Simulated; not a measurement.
# Fe2Si2Tm, r2SCAN +U: a self-consistent calculation at fixed positions

Program: an electronic-structure code (development build), plane waves with its own PAW datasets. The cell is a known structure type with other elements put in, then strained and with its atoms displaced. It was generated, and needn't be a real material.

## Input

Lengths are in Å, energies in eV and positions fractional. Keys for the starting density, mixing and convergence are left out.

```yaml
crystal:
  lattice:
    - [-0.000806, 3.844918, 0.067911]
    - [3.640256, -0.000806, -0.006363]
    - [1.8282, 1.831604, -5.035562]
  atoms:
    - { symbol: Fe, position: [0.691453, 0.196847, 0.501601] }
    - { symbol: Fe, position: [0.21818, 0.762954, 0.539204] }
    - { symbol: Si, position: [0.445899, 0.377925, 0.245718] }
    - { symbol: Si, position: [0.592086, 0.514039, 0.782548] }
    - { symbol: Tm, position: [0.026489, 0.081686, 0.958102] }
kpoints:
  mp_grid: { grid: [5, 5, 4], shift: [0.5, 0.5, 0.5] }
magnetization:
  spin_polarized: false
scf:
  occupations: { method: fermi_dirac, width: 0.0449 }
hamiltonian:
  pseudopotentials: { kind: paw }
  xc: r2scan
  hubbard:
    projectors: all-electron-ortho-atomic
    sites:
      - { species: Fe, l: d, u_eff: 4.73 }
      - { species: Tm, l: f, u_eff: 6.1 }
basis:
  ecutwfc: 500
```

## Result

- Free energy: -23159.8958 eV per cell, -4631.9792 eV per atom (its zero depends on the PAW datasets)
- Energy extrapolated to zero smearing: -23159.8843 eV per cell
- Valence electrons: 63
- k-points at the start of the run: 50
- Spin: not polarised

Electrons near each atom are the smooth valence density's integral over a sphere (radii in Å: Fe 1.40, Si 1.40, Tm 1.40). The spheres may overlap, only waves up to 11 Å⁻¹ are summed, and the values aren't ionic charges.

| Atom | Electrons |
|---|---|
| Fe 1 | 16.51 |
| Fe 2 | 16.25 |
| Si 3 | 4.34 |
| Si 4 | 4.27 |
| Tm 5 | 21.11 |

Eigenvalues of the Hubbard occupation matrices (for one spin):

- Fe 1 3d: 0.28 0.66 0.81 0.88 0.92
- Fe 2 3d: 0.18 0.71 0.81 0.89 0.90
- Tm 5 4f: 0.13 1.00 1.00 1.00 1.00 1.00 1.00

Long-wave Fourier components of the smooth valence density, as its integral over the cell times exp(-iG·r), in electrons:

| h k l | d, Å | Re | Im |
|---|---|---|---|
| 0 0 1 | 5.064 | -8.30 | 8.70 |
| 1 0 0 | 3.636 | 12.0 | -3.10 |
| 1 0 1 | 3.551 | 20.4 | 2.78 |
| 0 1 1 | 3.429 | 6.87 | -4.59 |
| 0 1 0 | 3.422 | 17.1 | -8.69 |
| 1 -1 0 | 2.643 | -6.07 | 0.82 |
| 1 1 1 | 2.642 | -4.39 | -11.2 |
| 1 0 -1 | 2.582 | 12.7 | -6.15 |
| 0 0 2 | 2.532 | 30.2 | 2.22 |
| 1 0 2 | 2.493 | 7.24 | 4.43 |
| 0 1 2 | 2.479 | 23.3 | -0.86 |
| 0 1 -1 | 2.471 | 8.39 | -9.90 |
| 1 -1 -1 | 2.370 | 31.6 | 6.48 |
| 1 1 0 | 2.364 | 28.1 | -0.66 |

This state isn't known to be the ground state.
